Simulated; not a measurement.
# Sr2Sn2, HSE06 with spin-orbit coupling: a self-consistent calculation at fixed positions

Program: an electronic-structure code (development build), plane waves with its own PAW datasets. The cell is strained, with displaced atoms. It was generated, and needn't be a real material.

## Input

Lengths are in Å, energies in eV and positions fractional. Keys for the starting density, mixing and convergence are left out.

```yaml
crystal:
  lattice:
    - [5.037448, -0.001244, -0.000895]
    - [2.520207, -6.003607, 0.000533]
    - [0.000799, 0.000734, -4.497173]
  atoms:
    - { symbol: Sr, position: [0.068804, 0.794138, 0.736292] }
    - { symbol: Sr, position: [0.845235, 0.315322, 0.296819] }
    - { symbol: Sn, position: [0.423683, 0.183285, 0.745505] }
    - { symbol: Sn, position: [0.499625, 0.874146, 0.322976] }
kpoints:
  mp_grid: { grid: [2, 2, 2], shift: [0, 0, 0] }
magnetization:
  noncollinear: true
  spin_orbit: true
scf:
  occupations: { method: methfessel_paxton, width: 0.0122 }
hamiltonian:
  pseudopotentials: { kind: paw_fr }
  xc: hse06
basis:
  ecutwfc: 420
```

## Result

The hybrid ran on the mesh above. Its free energy and density were then corrected to a 4×3×4 mesh, by adding the change that a PBE run showed between the two meshes.

- Free energy: -19146.7074 eV per cell, -4786.6769 eV per atom (its zero depends on the PAW datasets)
- Valence electrons: 48
- k-points at the start of the run: 8
- Spin: spinor wavefunctions, with every site's spin moment under 0.01 μB

Electrons near each atom are the smooth valence density's integral over a sphere (radii in Å: Sr 1.40, Sn 1.40). The spheres may overlap, only waves up to 11 Å⁻¹ are summed, and the values aren't ionic charges.

| Atom | Electrons |
|---|---|
| Sr 1 | 8.05 |
| Sr 2 | 8.01 |
| Sn 3 | 12.36 |
| Sn 4 | 12.38 |

Long-wave Fourier components of the smooth valence density, as the integral over the cell of the density times exp(-iG·r), in electrons:

| h k l | d, Å | Re | Im |
|---|---|---|---|
| 0 1 0 | 6.003 | 12.5 | -2.09 |
| 1 1 0 | 4.646 | -8.12 | -1.58 |
| 1 0 0 | 4.644 | -10.5 | -2.28 |
| 0 0 1 | 4.497 | -7.60 | 1.39 |
| 0 1 -1 | 3.600 | -7.10 | -3.25 |
| 0 1 1 | 3.599 | 2.12 | -0.27 |
| 1 1 1 | 3.232 | -17.0 | 2.86 |
| 1 0 1 | 3.232 | 12.9 | 1.01 |
| 1 1 -1 | 3.231 | 20.7 | 4.17 |
| 1 0 -1 | 3.230 | -7.15 | -2.81 |
| 1 2 0 | 3.134 | -5.14 | 3.04 |
| 1 -1 0 | 3.133 | -10.9 | -6.31 |
| 0 2 0 | 3.002 | -12.8 | 7.97 |
| 1 2 -1 | 2.571 | 17.9 | -0.33 |

This state isn't known to be the ground state.
